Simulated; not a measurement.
# YGe6Fe6, r2SCAN: a self-consistent calculation at fixed positions

Program: an electronic-structure code (development build), plane waves with its own PAW datasets. The cell is a known structure type with other elements put in, at an estimated volume. It was generated, and needn't be a real material.

## Input

Lengths are in Å, energies in eV and positions fractional. Keys for the starting density, mixing and convergence are left out.

```yaml
crystal:
  lattice:
    - [2.511854, 4.350655, 0.0]
    - [-2.511854, 4.350655, 0.0]
    - [0.0, 0.0, 8.050352]
  atoms:
    - { symbol: "Y", position: [0.0, 0.0, 0.0] }
    - { symbol: Ge, position: [0.3333, 0.3334, 0.5] }
    - { symbol: Ge, position: [0.6666, 0.6667, 0.5] }
    - { symbol: Ge, position: [0.3333, 0.3334, 0.0] }
    - { symbol: Ge, position: [0.6666, 0.6667, 0.0] }
    - { symbol: Ge, position: [0.0, 0.0, 0.345] }
    - { symbol: Ge, position: [0.0, 0.0, 0.655] }
    - { symbol: Fe, position: [0.5, 0.5, 0.2489] }
    - { symbol: Fe, position: [0.5, 0.0, 0.2489] }
    - { symbol: Fe, position: [0.0, 0.5, 0.2489] }
    - { symbol: Fe, position: [0.0, 0.5, 0.7511] }
    - { symbol: Fe, position: [0.5, 0.0, 0.7511] }
    - { symbol: Fe, position: [0.5, 0.5, 0.7511] }
kpoints:
  mp_grid: { grid: [4, 4, 3], shift: [0.0, 0.0, 0.0] }
magnetization:
  spin_polarized: false
scf:
  occupations: { method: fermi_dirac, width: 0.0102 }
  lower_state_search: "off"
hamiltonian:
  pseudopotentials: { kind: paw }
  xc: r2scan
basis:
  ecutwfc: 500
```

## Result

- Free energy: -56590.8577 eV per cell, -4353.1429 eV per atom (its zero depends on the PAW datasets)
- Energy extrapolated to zero smearing: -56590.8525 eV per cell
- Valence electrons: 191
- k-points at the start of the run: 14
- Spin: not polarised

Electrons near each atom are the smooth valence density's integral over a sphere (radii in Å: Y 1.40, Ge 1.40, Fe 1.40). The spheres may overlap, only waves up to 11 Å⁻¹ are summed, and the values aren't ionic charges.

| Atom | Electrons |
|---|---|
| Y 1 | 9.01 |
| Ge 2 | 13.26 |
| Ge 3 | 13.26 |
| Ge 4 | 13.43 |
| Ge 5 | 13.43 |
| Ge 6 | 13.22 |
| Ge 7 | 13.22 |
| Fe 8 | 16.20 |
| Fe 9 | 16.20 |
| Fe 10 | 16.20 |
| Fe 11 | 16.20 |
| Fe 12 | 16.20 |
| Fe 13 | 16.20 |

Long-wave Fourier components of the smooth valence density, as its integral over the cell times exp(-iG·r), in electrons:

| h k l | d, Å | Re | Im |
|---|---|---|---|
| 0 0 1 | 8.050 | -4.40 | 0.00 |
| 0 1 0 | 4.351 | -19.6 | 0.01 |
| 1 0 0 | 4.351 | -19.6 | -0.01 |
| 1 1 0 | 4.351 | -19.6 | 0.00 |
| 0 0 2 | 4.025 | -35.8 | 0.00 |
| 0 1 1 | 3.828 | -5.76 | 0.00 |
| 0 1 -1 | 3.828 | -5.76 | 0.00 |
| 1 0 1 | 3.828 | -5.76 | 0.00 |
| 1 0 -1 | 3.828 | -5.76 | 0.00 |
| 1 1 1 | 3.828 | -5.76 | 0.00 |
| 1 1 -1 | 3.828 | -5.76 | 0.00 |
| 0 1 2 | 2.955 | 1.70 | 0.01 |
| 0 1 -2 | 2.955 | 1.70 | 0.01 |
| 1 0 2 | 2.955 | 1.70 | -0.01 |

This state isn't known to be the ground state.
